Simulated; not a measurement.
# Pt2Li4, r2SCAN: a self-consistent calculation at fixed positions

Program: an electronic-structure code (development build), plane waves with its own PAW datasets. The cell is a known structure type with other elements put in, at an estimated volume, with no exact symmetry. It was generated, and needn't be a real material.

## Input

Lengths are in Å, energies in eV and positions fractional. Keys for the starting density, mixing and convergence are left out.

```yaml
crystal:
  lattice:
    - [2.12677944, 3.76125893, 0.01249278]
    - [-2.18788048, 3.80570559, 2.68463]
    - [2.23242213, -3.81308187, 2.7297136]
  atoms:
    - { symbol: Pt, position: [0.994142, 0.000297, 0.985127] }
    - { symbol: Pt, position: [0.021798, 0.503372, 0.487976] }
    - { symbol: Li, position: [0.310838, 0.345145, 0.011914] }
    - { symbol: Li, position: [0.323142, 0.92728, 0.537122] }
    - { symbol: Li, position: [0.670889, 0.148938, 0.386751] }
    - { symbol: Li, position: [0.613398, 0.627272, 0.872709] }
kpoints:
  mp_grid: { grid: [5, 4, 4], shift: [0.0, 0.5, 0.5] }
magnetization:
  spin_polarized: false
scf:
  occupations: { method: fermi_dirac }
  lower_state_search: "off"
hamiltonian:
  pseudopotentials: { kind: paw }
  xc: r2scan
basis:
  ecutwfc: 500
```

## Result

- Free energy: -25896.9712 eV per cell, -4316.1619 eV per atom (its zero depends on the PAW datasets)
- Energy extrapolated to zero smearing: -25896.9514 eV per cell
- Valence electrons: 48
- k-points at the start of the run: 40
- Spin: not polarised

Electrons near each atom are the smooth valence density's integral over a sphere (radii in Å: Pt 1.40, Li 1.40). The spheres may overlap, only waves up to 11 Å⁻¹ are summed, and the values aren't ionic charges.

| Atom | Electrons |
|---|---|
| Pt 1 | 16.99 |
| Pt 2 | 16.98 |
| Li 3 | 2.82 |
| Li 4 | 2.78 |
| Li 5 | 2.86 |
| Li 6 | 2.82 |

Long-wave Fourier components of the smooth valence density, as its integral over the cell times exp(-iG·r), in electrons:

| h k l | d, Å | Re | Im |
|---|---|---|---|
| 0 0 1 | 4.441 | -0.10 | 0.77 |
| 0 1 0 | 4.377 | 0.52 | -0.83 |
| 0 1 -1 | 3.799 | 23.7 | -1.42 |
| 1 1 -1 | 3.785 | 20.7 | -2.49 |
| 1 0 0 | 3.727 | 21.5 | -1.94 |
| 1 1 0 | 3.387 | 0.00 | 1.81 |
| 1 0 -1 | 3.367 | -0.43 | 1.98 |
| 0 1 1 | 2.707 | 13.3 | 0.04 |
| 1 1 -2 | 2.550 | -0.16 | 0.56 |
| 1 2 -1 | 2.533 | 1.11 | 4.02 |
| 1 0 1 | 2.522 | 0.18 | 0.77 |
| 1 -1 0 | 2.491 | 0.37 | 1.13 |
| 0 1 -2 | 2.308 | 0.29 | -0.38 |
| 0 2 -1 | 2.280 | -1.15 | -0.12 |

This state isn't known to be the ground state.
